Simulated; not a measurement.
# O4I2Bi2Ba2, a composed functional: a self-consistent calculation at fixed positions

Program: an electronic-structure code (development build), plane waves with its own PAW datasets. The cell is disordered. It was generated, and needn't be a real material.

## Input

Lengths are in Å, energies in eV and positions fractional. Keys for the starting density, mixing and convergence are left out.

```yaml
crystal:
  lattice:
    - [5.22092, -0.27502, -1.753315]
    - [-0.245819, 7.145973, 0.00443]
    - [0.214931, -0.05232, 7.279541]
  atoms:
    - { symbol: O, position: [0.15083, 0.445945, 0.198681] }
    - { symbol: O, position: [0.560209, 0.714035, 0.778862] }
    - { symbol: O, position: [0.884989, 0.995561, 0.907415] }
    - { symbol: O, position: [0.301775, 0.004775, 0.790369] }
    - { symbol: I, position: [0.07054, 0.278455, 0.614805] }
    - { symbol: I, position: [0.587501, 0.028269, 0.572442] }
    - { symbol: Bi, position: [0.552335, 0.453845, 0.524839] }
    - { symbol: Bi, position: [0.051957, 0.666277, 0.895617] }
    - { symbol: Ba, position: [0.579993, 0.343317, 0.043074] }
    - { symbol: Ba, position: [0.988108, 0.78, 0.379823] }
kpoints:
  mp_grid: { grid: [4, 3, 3], shift: [0.0, 0.5, 0.5] }
magnetization:
  spin_polarized: false
scf:
  occupations: { method: fermi_dirac }
  lower_state_search: "off"
hamiltonian:
  pseudopotentials: { kind: paw }
  xc: { exchange: pbe, correlation: pbe }
basis:
  ecutwfc: 420
```

## Result

- Free energy: -53981.3053 eV per cell, -5398.1305 eV per atom (its zero depends on the PAW datasets)
- Energy extrapolated to zero smearing: -53981.1674 eV per cell
- Valence electrons: 108
- k-points at the start of the run: 19
- Spin: not polarised

Electrons near each atom are the smooth valence density's integral over a sphere (radii in Å: O 0.95, I 1.40, Bi 1.40, Ba 1.40). The spheres may overlap, only waves up to 11 Å⁻¹ are summed, and the values aren't ionic charges.

| Atom | Electrons |
|---|---|
| O 1 | 5.41 |
| O 2 | 5.35 |
| O 3 | 5.33 |
| O 4 | 5.35 |
| I 5 | 15.07 |
| I 6 | 15.02 |
| Bi 7 | 12.73 |
| Bi 8 | 12.55 |
| Ba 9 | 7.30 |
| Ba 10 | 7.32 |

Long-wave Fourier components of the smooth valence density, as the integral over the cell of the density times exp(-iG·r), in electrons:

| h k l | d, Å | Re | Im |
|---|---|---|---|
| 0 1 0 | 7.122 | -4.82 | -5.36 |
| 0 0 1 | 6.967 | -16.5 | 28.2 |
| 1 0 0 | 5.257 | 2.05 | 0.81 |
| 0 1 -1 | 5.065 | -4.41 | 2.88 |
| 1 0 -1 | 4.946 | 13.5 | -2.90 |
| 0 1 1 | 4.900 | -3.68 | 25.5 |
| 1 -1 0 | 4.421 | -1.97 | 0.75 |
| 1 -1 -1 | 4.181 | 2.52 | -7.73 |
| 1 1 0 | 4.061 | -6.33 | 11.7 |
| 1 1 -1 | 3.953 | -4.40 | 14.9 |
| 1 0 1 | 3.709 | 12.4 | -7.06 |
| 0 2 0 | 3.561 | 6.71 | 3.87 |
| 0 0 2 | 3.484 | 12.7 | -6.43 |
| 1 -1 1 | 3.404 | -7.97 | -10.3 |

This state isn't known to be the ground state.
